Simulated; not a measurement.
# GdO4H4, a composed functional: a self-consistent calculation at fixed positions

Program: an electronic-structure code (development build), plane waves with its own PAW datasets. The system is an isolated atom, molecule or cluster in a periodic box.

## Input

Lengths are in Å, energies in eV and positions fractional. Keys for the starting density, mixing and convergence are left out.

```yaml
crystal:
  lattice:
    - [16.153433, 0.0, 0.0]
    - [0.0, 15.29298, 0.0]
    - [0.0, 0.0, 16.377531]
  atoms:
    - { symbol: Gd, position: [0.481365343, 0.517240498, 0.496424382] }
    - { symbol: O, position: [0.420854212, 0.620028494, 0.617302827] }
    - { symbol: H, position: [0.390120146, 0.597300489, 0.646856776] }
    - { symbol: O, position: [0.634224297, 0.489934578, 0.525282643] }
    - { symbol: H, position: [0.641957593, 0.460230248, 0.571977731] }
    - { symbol: O, position: [0.473166456, 0.605879479, 0.362293318] }
    - { symbol: H, position: [0.415676197, 0.621812488, 0.353143224] }
    - { symbol: O, position: [0.399709265, 0.388196549, 0.485592372] }
    - { symbol: H, position: [0.358042407, 0.378187512, 0.520866276] }
kpoints:
  mp_grid: { grid: [1, 1, 1], shift: [0.0, 0.0, 0.0] }
magnetization:
  spin_polarized: false
scf:
  occupations: { method: fermi_dirac }
  lower_state_search: "off"
hamiltonian:
  pseudopotentials: { kind: paw }
  xc: { exchange: { rpbe: 0.47, rpw86: 0.53 }, correlation: vwn5 }
basis:
  ecutwfc: 420
```

## Result

- Free energy: -11821.0552 eV per cell, -1313.4506 eV per atom (its zero depends on the PAW datasets)
- Energy extrapolated to zero smearing: -11820.8257 eV per cell
- Valence electrons: 46
- k-points at the start of the run: 1
- Spin: not polarised

Electrons near each atom are the smooth valence density's integral over a sphere (radii in Å: Gd 1.40, O 0.95, H 0.66). The spheres may overlap, only waves up to 11 Å⁻¹ are summed, and the values aren't ionic charges.

| Atom | Electrons |
|---|---|
| Gd 1 | 15.50 |
| O 2 | 5.87 |
| H 3 | 1.72 |
| O 4 | 5.75 |
| H 5 | 1.26 |
| O 6 | 5.66 |
| H 7 | 1.05 |
| O 8 | 5.79 |
| H 9 | 1.25 |

Long-wave Fourier components of the smooth valence density, as its integral over the cell times exp(-iG·r), in electrons:

| h k l | d, Å | Re | Im |
|---|---|---|---|
| 0 0 1 | 16.378 | -40.6 | -0.09 |
| 1 0 0 | 16.153 | -40.1 | -5.92 |
| 0 1 0 | 15.293 | -39.8 | 5.84 |
| 1 0 1 | 11.501 | 35.2 | 5.39 |
| 1 0 -1 | 11.501 | 35.2 | 3.50 |
| 0 1 1 | 11.178 | 35.6 | -2.86 |
| 0 1 -1 | 11.178 | 35.7 | -2.97 |
| 1 1 0 | 11.105 | 35.8 | -2.61 |
| 1 -1 0 | 11.105 | 33.7 | 9.71 |
| 1 1 1 | 9.192 | -31.1 | 1.37 |
| 1 1 -1 | 9.192 | -31.1 | 0.59 |
| 1 -1 1 | 9.192 | -30.3 | -7.94 |
| 1 -1 -1 | 9.192 | -31.5 | -4.00 |
| 0 0 2 | 8.189 | 28.0 | -0.95 |

This state isn't known to be the ground state.
